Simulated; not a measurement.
# La4Ni4O12, PBE +U: a self-consistent calculation at fixed positions

Program: an electronic-structure code (development build), plane waves with its own PAW datasets. The cell matches entry 1000307 of the Crystallography Open Database, at 0.994 times its volume per atom.

## Input

Lengths are in Å, energies in eV and positions fractional. Keys for the starting density, mixing and convergence are left out.

```yaml
crystal:
  lattice:
    - [2.72089939, 1.57091215, 4.35763001]
    - [-2.72089939, 1.57091215, 4.35763001]
    - [0.0, -6.28364859, 8.71526002]
  atoms:
    - { symbol: La, position: [0.25, 0.25, 0.125] }
    - { symbol: La, position: [0.25, 0.25, 0.625] }
    - { symbol: La, position: [0.75, 0.75, 0.375] }
    - { symbol: La, position: [0.75, 0.75, 0.875] }
    - { symbol: Ni, position: [0.0, 0.0, 0.0] }
    - { symbol: Ni, position: [0.0, 0.0, 0.5] }
    - { symbol: Ni, position: [0.5, 0.5, 0.25] }
    - { symbol: Ni, position: [0.5, 0.5, 0.75] }
    - { symbol: O, position: [0.7968, 0.7032, 0.125] }
    - { symbol: O, position: [0.7968, 0.7032, 0.625] }
    - { symbol: O, position: [0.25, 0.7968, 0.3516] }
    - { symbol: O, position: [0.25, 0.7968, 0.8516] }
    - { symbol: O, position: [0.7032, 0.25, 0.3984] }
    - { symbol: O, position: [0.7032, 0.25, 0.8984] }
    - { symbol: O, position: [0.2032, 0.2968, 0.375] }
    - { symbol: O, position: [0.2032, 0.2968, 0.875] }
    - { symbol: O, position: [0.75, 0.2032, 0.1484] }
    - { symbol: O, position: [0.75, 0.2032, 0.6484] }
    - { symbol: O, position: [0.2968, 0.75, 0.1016] }
    - { symbol: O, position: [0.2968, 0.75, 0.6016] }
kpoints:
  mp_grid: { grid: [4, 4, 2], shift: [0.5, 0.5, 0.0] }
magnetization:
  spin_polarized: true
scf:
  occupations: { method: fermi_dirac, width: 0.0653 }
hamiltonian:
  pseudopotentials: { kind: paw }
  xc: pbe
  hubbard: { projectors: atomic, sites: [{ species: Ni, l: d, u_eff: 2.33 }] }
basis:
  ecutwfc: 420
```

## Result

- Free energy: -55177.6801 eV per cell, -2758.8840 eV per atom (its zero depends on the PAW datasets)
- Energy extrapolated to zero smearing: -55177.6626 eV per cell
- Valence electrons: 188
- k-points at the start of the run: 12
- Spin: collinear
- Total spin moment of the cell: about 3.8 μB

Electrons near each atom are the smooth valence density's integral over a sphere (radii in Å: La 1.40, Ni 1.38, O 0.95). The spheres may overlap, only waves up to 11 Å⁻¹ are summed, and the values aren't ionic charges. The spin moments are the program's own, from other spheres that don't overlap.

| Atom | Electrons | Spin moment, μB |
|---|---|---|
| La 1 | 8.18 | 0.00 |
| La 2 | 8.18 | 0.00 |
| La 3 | 8.18 | 0.00 |
| La 4 | 8.18 | 0.00 |
| Ni 5 | 18.64 | 0.89 |
| Ni 6 | 18.64 | 0.89 |
| Ni 7 | 18.64 | 0.89 |
| Ni 8 | 18.64 | 0.89 |
| O 9 | 5.69 | 0.01 |
| O 10 | 5.69 | 0.01 |
| O 11 | 5.68 | 0.00 |
| O 12 | 5.68 | 0.00 |
| O 13 | 5.68 | 0.00 |
| O 14 | 5.68 | 0.00 |
| O 15 | 5.69 | 0.01 |
| O 16 | 5.69 | 0.01 |
| O 17 | 5.68 | 0.00 |
| O 18 | 5.68 | 0.00 |
| O 19 | 5.68 | 0.00 |
| O 20 | 5.68 | 0.00 |

Long-wave Fourier components of the smooth valence density, as its integral over the cell times exp(-iG·r), in electrons:

| h k l | d, Å | Re | Im |
|---|---|---|---|
| 1 1 0 | 3.823 | 54.9 | 0.00 |
| 0 1 2 | 3.823 | 54.9 | 0.00 |
| 1 0 2 | 3.823 | 54.9 | 0.00 |
| 1 0 -2 | 2.721 | 46.4 | 0.00 |
| 0 1 -2 | 2.721 | 46.4 | 0.00 |
| 1 -1 0 | 2.721 | 46.4 | 0.00 |
| 1 1 4 | 2.686 | 48.6 | 0.00 |
| 1 2 2 | 2.686 | 48.6 | 0.00 |
| 2 1 2 | 2.686 | 48.6 | 0.00 |
| 1 2 0 | 2.308 | 16.5 | 0.00 |
| 2 1 0 | 2.308 | -16.5 | 0.00 |
| 0 1 4 | 2.308 | 16.5 | 0.00 |
| 1 0 4 | 2.308 | -16.5 | 0.00 |
| 0 2 2 | 2.308 | -16.5 | 0.00 |

This state isn't known to be the ground state.
